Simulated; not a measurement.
# O4Pr, BLYP: a self-consistent calculation at fixed positions

Program: an electronic-structure code (development build), plane waves with its own PAW datasets. The system is an isolated atom, molecule or cluster in a periodic box.

## Input

Lengths are in Å, energies in eV and positions fractional. Keys for the starting density, mixing and convergence are left out.

```yaml
crystal:
  lattice:
    - [12.002039, 0.0, 0.0]
    - [0.0, 12.002039, 0.0]
    - [0.0, 0.0, 12.002039]
  atoms:
    - { symbol: O, position: [0.340659887, 0.5, 0.399898315] }
    - { symbol: O, position: [0.5, 0.340659887, 0.399898315] }
    - { symbol: O, position: [0.659340113, 0.5, 0.399898315] }
    - { symbol: O, position: [0.5, 0.659340113, 0.399898315] }
    - { symbol: Pr, position: [0.5, 0.5, 0.5] }
kpoints:
  mp_grid: { grid: [1, 1, 1], shift: [0.0, 0.0, 0.0] }
magnetization:
  spin_polarized: false
scf:
  occupations: { method: gaussian, width: 0.0438 }
  lower_state_search: "off"
hamiltonian:
  pseudopotentials: { kind: paw }
  xc: blyp
total_charge: -1
basis:
  ecutwfc: 420
```

## Result

- Free energy: -9227.0584 eV per cell, -1845.4117 eV per atom (its zero depends on the PAW datasets)
- Energy extrapolated to zero smearing: -9227.0584 eV per cell
- Valence electrons: 38
- k-points at the start of the run: 1
- Spin: not polarised

Electrons near each atom are the smooth valence density's integral over a sphere (radii in Å: O 0.95, Pr 1.40). The spheres may overlap, only waves up to 11 Å⁻¹ are summed, and the values aren't ionic charges.

| Atom | Electrons |
|---|---|
| O 1 | 5.32 |
| O 2 | 5.32 |
| O 3 | 5.32 |
| O 4 | 5.32 |
| Pr 5 | 10.54 |

Long-wave Fourier components of the smooth valence density, as its integral over the cell times exp(-iG·r), in electrons:

| h k l | d, Å | Re | Im |
|---|---|---|---|
| 0 0 1 | 12.002 | -31.9 | -15.0 |
| 0 1 0 | 12.002 | -30.8 | 0.00 |
| 1 0 0 | 12.002 | -30.8 | 0.00 |
| 0 1 1 | 8.487 | 26.1 | 11.2 |
| 0 1 -1 | 8.487 | 26.1 | -11.2 |
| 1 0 1 | 8.487 | 26.1 | 11.2 |
| 1 0 -1 | 8.487 | 26.1 | -11.2 |
| 1 1 0 | 8.487 | 23.9 | 0.00 |
| 1 -1 0 | 8.487 | 23.9 | 0.00 |
| 1 1 1 | 6.929 | -20.6 | -7.61 |
| 1 1 -1 | 6.929 | -20.6 | 7.61 |
| 1 -1 1 | 6.929 | -20.6 | -7.61 |
| 1 -1 -1 | 6.929 | -20.6 | 7.61 |
| 0 0 2 | 6.001 | 17.1 | 22.3 |

This state isn't known to be the ground state.
